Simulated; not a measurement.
# Ba6Rh4S7Se, a composed functional: a self-consistent calculation at fixed positions

Program: an electronic-structure code (development build), plane waves with its own PAW datasets. The cell is a crystal's, with a point defect. It was generated, and needn't be a real material.

## Input

Lengths are in Å, energies in eV and positions fractional. Keys for the starting density, mixing and convergence are left out.

```yaml
crystal:
  lattice:
    - [-2.894555, 4.486222, 6.62369]
    - [8.428212, -2.237181, -0.086]
    - [2.918198, 4.551432, -6.657726]
  atoms:
    - { symbol: Ba, position: [0.363036, 0.292356, 0.784558] }
    - { symbol: Ba, position: [0.861723, 0.288804, 0.275867] }
    - { symbol: Ba, position: [0.129852, 0.719893, 0.71673] }
    - { symbol: Ba, position: [0.638673, 0.713016, 0.21588] }
    - { symbol: Ba, position: [0.999534, 0.003393, 0.994454] }
    - { symbol: Ba, position: [0.501714, 0.000962, 0.501309] }
    - { symbol: Rh, position: [0.179973, 0.653336, 0.142288] }
    - { symbol: Rh, position: [0.678928, 0.649313, 0.64424] }
    - { symbol: Rh, position: [0.313579, 0.342651, 0.35418] }
    - { symbol: Rh, position: [0.823369, 0.344257, 0.856059] }
    - { symbol: S, position: [0.176622, 0.405407, 0.017314] }
    - { symbol: S, position: [0.691168, 0.415548, 0.520283] }
    - { symbol: S, position: [0.306631, 0.584574, 0.485659] }
    - { symbol: S, position: [0.816057, 0.59158, 0.980867] }
    - { symbol: S, position: [0.405996, 0.972859, 0.090551] }
    - { symbol: S, position: [0.908311, 0.97564, 0.584618] }
    - { symbol: Se, position: [0.096142, 0.023532, 0.412237] }
    - { symbol: S, position: [0.598618, 0.025385, 0.919309] }
kpoints:
  mp_grid: { grid: [3, 3, 3], shift: [0.5, 0.5, 0.0] }
magnetization:
  spin_polarized: false
scf:
  occupations: { method: fermi_dirac }
  lower_state_search: "off"
hamiltonian:
  pseudopotentials: { kind: paw }
  xc: { exchange: { rpbe: 0.49, slater: 0.51 }, correlation: lda }
basis:
  ecutwfc: 420
```

## Result

- Free energy: -72598.5057 eV per cell, -4033.2503 eV per atom (its zero depends on the PAW datasets)
- Energy extrapolated to zero smearing: -72598.2301 eV per cell
- Valence electrons: 186
- k-points at the start of the run: 14
- Spin: not polarised

Electrons near each atom are the smooth valence density's integral over a sphere (radii in Å: Ba 1.40, Rh 1.40, S 1.32, Se 1.40). The spheres may overlap, only waves up to 11 Å⁻¹ are summed, and the values aren't ionic charges.

| Atom | Electrons |
|---|---|
| Ba 1 | 7.35 |
| Ba 2 | 7.36 |
| Ba 3 | 7.36 |
| Ba 4 | 7.35 |
| Ba 5 | 7.39 |
| Ba 6 | 7.37 |
| Rh 7 | 16.01 |
| Rh 8 | 16.02 |
| Rh 9 | 16.03 |
| Rh 10 | 16.02 |
| S 11 | 5.29 |
| S 12 | 5.27 |
| S 13 | 5.25 |
| S 14 | 5.27 |
| S 15 | 5.26 |
| S 16 | 5.30 |
| Se 17 | 15.09 |
| S 18 | 5.26 |

Long-wave Fourier components of the smooth valence density, as its integral over the cell times exp(-iG·r), in electrons:

| h k l | d, Å | Re | Im |
|---|---|---|---|
| 0 0 1 | 7.700 | -7.43 | -4.89 |
| 0 1 0 | 7.689 | -14.5 | -2.06 |
| 1 0 0 | 6.874 | 9.73 | -5.36 |
| 1 -1 0 | 6.808 | 8.57 | -4.01 |
| 1 0 -1 | 6.608 | 46.4 | 8.81 |
| 1 -1 -1 | 6.505 | -54.1 | 8.57 |
| 0 1 -1 | 5.466 | -6.77 | 6.10 |
| 0 1 1 | 5.416 | -8.77 | -4.44 |
| 1 0 1 | 4.337 | -20.2 | 1.07 |
| 1 -1 1 | 4.333 | -21.4 | 0.66 |
| 1 1 0 | 4.280 | 5.75 | -6.92 |
| 2 -1 -1 | 4.245 | -1.55 | 10.5 |
| 1 -2 0 | 4.232 | 6.52 | -2.55 |
| 1 1 -1 | 4.226 | -14.3 | 7.25 |

This state isn't known to be the ground state.
